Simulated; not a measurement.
# O6Ti2LaDy, LDA: a self-consistent calculation at fixed positions

Program: an electronic-structure code (development build), plane waves with its own PAW datasets. The cell is a crystal's, with a point defect. It was generated, and needn't be a real material.

## Input

Lengths are in Å, energies in eV and positions fractional. Keys for the starting density, mixing and convergence are left out.

```yaml
crystal:
  lattice:
    - [3.727335, 0.122323, -3.772805]
    - [0.075983, 4.051768, -0.04634]
    - [3.897246, 0.029644, 3.942717]
  atoms:
    - { symbol: O, position: [0.245289, 0.501527, 0.24845] }
    - { symbol: O, position: [0.758807, 0.485759, 0.752867] }
    - { symbol: O, position: [0.241227, 0.487511, 0.736254] }
    - { symbol: O, position: [0.746869, 0.482594, 0.247335] }
    - { symbol: O, position: [0.008087, 0.997293, 0.498513] }
    - { symbol: O, position: [0.504781, 0.006257, 0.999637] }
    - { symbol: Ti, position: [0.017144, 0.519895, 0.495987] }
    - { symbol: Ti, position: [0.503734, 0.503251, 0.980814] }
    - { symbol: La, position: [0.986906, 0.982366, 0.007237] }
    - { symbol: Dy, position: [0.509787, 0.999252, 0.49034] }
kpoints:
  mp_grid: { grid: [4, 5, 3], shift: [0.5, 0.5, 0.0] }
magnetization:
  spin_polarized: false
scf:
  occupations: { method: fermi_dirac }
  lower_state_search: "off"
hamiltonian:
  pseudopotentials: { kind: paw }
  xc: lda
basis:
  ecutwfc: 420
```

## Result

- Free energy: -24713.1416 eV per cell, -2471.3142 eV per atom (its zero depends on the PAW datasets)
- Energy extrapolated to zero smearing: -24712.7177 eV per cell
- Valence electrons: 91
- k-points at the start of the run: 30
- Spin: not polarised

Electrons near each atom are the smooth valence density's integral over a sphere (radii in Å: O 0.95, Ti 1.40, La 1.40, Dy 1.40). The spheres may overlap, only waves up to 11 Å⁻¹ are summed, and the values aren't ionic charges.

| Atom | Electrons |
|---|---|
| O 1 | 5.73 |
| O 2 | 5.73 |
| O 3 | 5.78 |
| O 4 | 5.71 |
| O 5 | 5.68 |
| O 6 | 5.68 |
| Ti 7 | 12.58 |
| Ti 8 | 12.16 |
| La 9 | 8.15 |
| Dy 10 | 17.83 |

Long-wave Fourier components of the smooth valence density, as its integral over the cell times exp(-iG·r), in electrons:

| h k l | d, Å | Re | Im |
|---|---|---|---|
| 0 0 1 | 5.543 | -9.46 | -0.53 |
| 1 0 0 | 5.299 | -8.56 | 0.73 |
| 0 1 0 | 4.048 | -6.74 | 0.52 |
| 1 0 -1 | 3.854 | -6.85 | 1.84 |
| 1 0 1 | 3.807 | -6.82 | 1.51 |
| 1 1 0 | 3.288 | -8.67 | 3.28 |
| 0 1 1 | 3.287 | -8.35 | -2.38 |
| 0 1 -1 | 3.252 | -9.05 | 1.13 |
| 1 -1 0 | 3.150 | -9.96 | 0.28 |
| 1 1 1 | 2.830 | 21.0 | -1.31 |
| 1 1 -1 | 2.827 | 20.5 | -2.57 |
| 0 0 2 | 2.772 | 20.4 | 2.40 |
| 1 -1 -1 | 2.758 | 20.3 | -2.57 |
| 1 -1 1 | 2.720 | 20.1 | 0.52 |

This state isn't known to be the ground state.
